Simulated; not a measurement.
# S4Cs2Pd3, r2SCAN +U: a self-consistent calculation at fixed positions

Program: an electronic-structure code (development build), plane waves with its own PAW datasets. The cell is a slab in vacuum. It was generated, and needn't be a real material.

## Input

Lengths are in Å, energies in eV and positions fractional. Keys for the starting density, mixing and convergence are left out.

```yaml
crystal:
  lattice:
    - [6.108956, 0.0, 0.0]
    - [2.957904, 5.428112, 0.0]
    - [0.0, 0.0, 16.443325]
  atoms:
    - { symbol: S, position: [0.388177, 0.895329, 0.302468] }
    - { symbol: S, position: [0.063471, 0.543458, 0.30194] }
    - { symbol: S, position: [0.075508, 0.57397, 0.12268] }
    - { symbol: S, position: [0.394337, 0.916014, 0.118999] }
    - { symbol: Cs, position: [0.724009, 0.260622, 0.071766] }
    - { symbol: Cs, position: [0.703533, 0.219902, 0.350307] }
    - { symbol: Pd, position: [0.242361, 0.735162, 0.206728], spin: 1.0 }
    - { symbol: Pd, position: [0.727873, 0.723155, 0.210469], spin: 1.0 }
    - { symbol: Pd, position: [0.243205, 0.241673, 0.208218], spin: 1.0 }
kpoints:
  mp_grid: { grid: [4, 4, 1], shift: [0.5, 0.0, 0.0] }
magnetization:
  spin_polarized: true
scf:
  occupations: { method: fermi_dirac }
hamiltonian:
  pseudopotentials: { kind: paw }
  xc: r2scan
  hubbard:
    projectors: all-electron-ortho-atomic
    sites: [{ species: Pd, l: d, u_eff: 2.38 }]
basis:
  ecutwfc: 500
```

## Result

- Free energy: -35957.5355 eV per cell, -3995.2817 eV per atom (its zero depends on the PAW datasets)
- Energy extrapolated to zero smearing: -35957.5354 eV per cell
- Valence electrons: 96
- k-points at the start of the run: 8
- Spin: collinear, with every site's spin moment under 0.01 μB

Electrons near each atom are the smooth valence density's integral over a sphere (radii in Å: S 1.32, Cs 1.40, Pd 1.40). The spheres may overlap, only waves up to 11 Å⁻¹ are summed, and the values aren't ionic charges.

| Atom | Electrons |
|---|---|
| S 1 | 5.47 |
| S 2 | 5.45 |
| S 3 | 5.57 |
| S 4 | 5.53 |
| Cs 5 | 6.68 |
| Cs 6 | 6.68 |
| Pd 7 | 17.72 |
| Pd 8 | 17.56 |
| Pd 9 | 17.67 |

Long-wave Fourier components of the smooth valence density, as its integral over the cell times exp(-iG·r), in electrons:

| h k l | d, Å | Re | Im |
|---|---|---|---|
| 0 0 1 | 16.443 | 21.1 | -81.3 |
| 0 0 2 | 8.222 | -49.7 | -28.2 |
| 0 0 3 | 5.481 | -23.9 | 23.1 |
| 0 1 0 | 5.428 | -3.47 | 12.0 |
| 1 0 0 | 5.364 | -2.25 | -13.9 |
| 1 1 0 | 5.283 | -12.7 | -2.89 |
| 0 1 1 | 5.154 | 12.6 | 7.12 |
| 0 1 -1 | 5.154 | -15.8 | 0.54 |
| 1 0 1 | 5.100 | -15.5 | -3.05 |
| 1 0 -1 | 5.100 | 15.6 | -5.92 |
| 1 1 1 | 5.030 | -6.24 | 12.9 |
| 1 1 -1 | 5.030 | 0.23 | -16.7 |
| 0 1 2 | 4.530 | 12.5 | -14.4 |
| 0 1 -2 | 4.530 | -6.70 | -19.3 |

This state isn't known to be the ground state.
